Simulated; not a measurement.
# O2Te5CuS, BLYP: a self-consistent calculation at fixed positions

Program: an electronic-structure code (development build), plane waves with its own PAW datasets. The cell is a known structure type with other elements put in, at an estimated volume. It was generated, and needn't be a real material.

## Input

Lengths are in Å, energies in eV and positions fractional. Keys for the starting density, mixing and convergence are left out.

```yaml
crystal:
  lattice:
    - [4.987177, 0.0, 0.0]
    - [0.0, 4.987177, 0.0]
    - [0.0, 0.0, 8.979001]
  atoms:
    - { symbol: O, position: [0.0, 0.0, 0.2198] }
    - { symbol: O, position: [0.0, 0.0, 0.7802] }
    - { symbol: Te, position: [0.5, 0.0, 0.2622] }
    - { symbol: Te, position: [0.0, 0.5, 0.2622] }
    - { symbol: Te, position: [0.5, 0.0, 0.7378] }
    - { symbol: Te, position: [0.0, 0.5, 0.7378] }
    - { symbol: Cu, position: [0.0, 0.0, 0.0] }
    - { symbol: Te, position: [0.0, 0.0, 0.5] }
    - { symbol: S, position: [0.5, 0.5, 0.5] }
kpoints:
  mp_grid: { grid: [4, 4, 2], shift: [0.0, 0.0, 0.0] }
magnetization:
  spin_polarized: false
scf:
  occupations: { method: fermi_dirac }
  lower_state_search: "off"
hamiltonian:
  pseudopotentials: { kind: paw }
  xc: blyp
basis:
  ecutwfc: 420
```

## Result

- Free energy: -43656.5979 eV per cell, -4850.7331 eV per atom (its zero depends on the PAW datasets)
- Energy extrapolated to zero smearing: -43656.4642 eV per cell
- Valence electrons: 117
- k-points at the start of the run: 12
- Spin: not polarised

Electrons near each atom are the smooth valence density's integral over a sphere (radii in Å: O 0.95, Te 1.40, Cu 1.40, S 1.32). The spheres may overlap, only waves up to 11 Å⁻¹ are summed, and the values aren't ionic charges.

| Atom | Electrons |
|---|---|
| O 1 | 5.54 |
| O 2 | 5.54 |
| Te 3 | 13.87 |
| Te 4 | 13.87 |
| Te 5 | 13.87 |
| Te 6 | 13.87 |
| Cu 7 | 18.45 |
| Te 8 | 13.90 |
| S 9 | 4.95 |

Long-wave Fourier components of the smooth valence density, as its integral over the cell times exp(-iG·r), in electrons:

| h k l | d, Å | Re | Im |
|---|---|---|---|
| 0 0 1 | 8.979 | -4.37 | 0.00 |
| 0 1 0 | 4.987 | 35.9 | 0.00 |
| 1 0 0 | 4.987 | 35.9 | 0.00 |
| 0 0 2 | 4.489 | -24.8 | 0.00 |
| 0 1 1 | 4.360 | 10.5 | 0.00 |
| 0 1 -1 | 4.360 | 10.5 | 0.00 |
| 1 0 1 | 4.360 | 10.5 | 0.00 |
| 1 0 -1 | 4.360 | 10.5 | 0.00 |
| 1 1 0 | 3.526 | -3.44 | 0.00 |
| 1 -1 0 | 3.526 | -3.44 | 0.00 |
| 0 1 2 | 3.337 | 13.7 | 0.00 |
| 0 1 -2 | 3.337 | 13.7 | 0.00 |
| 1 0 2 | 3.337 | 13.7 | 0.00 |
| 1 0 -2 | 3.337 | 13.7 | 0.00 |

This state isn't known to be the ground state.
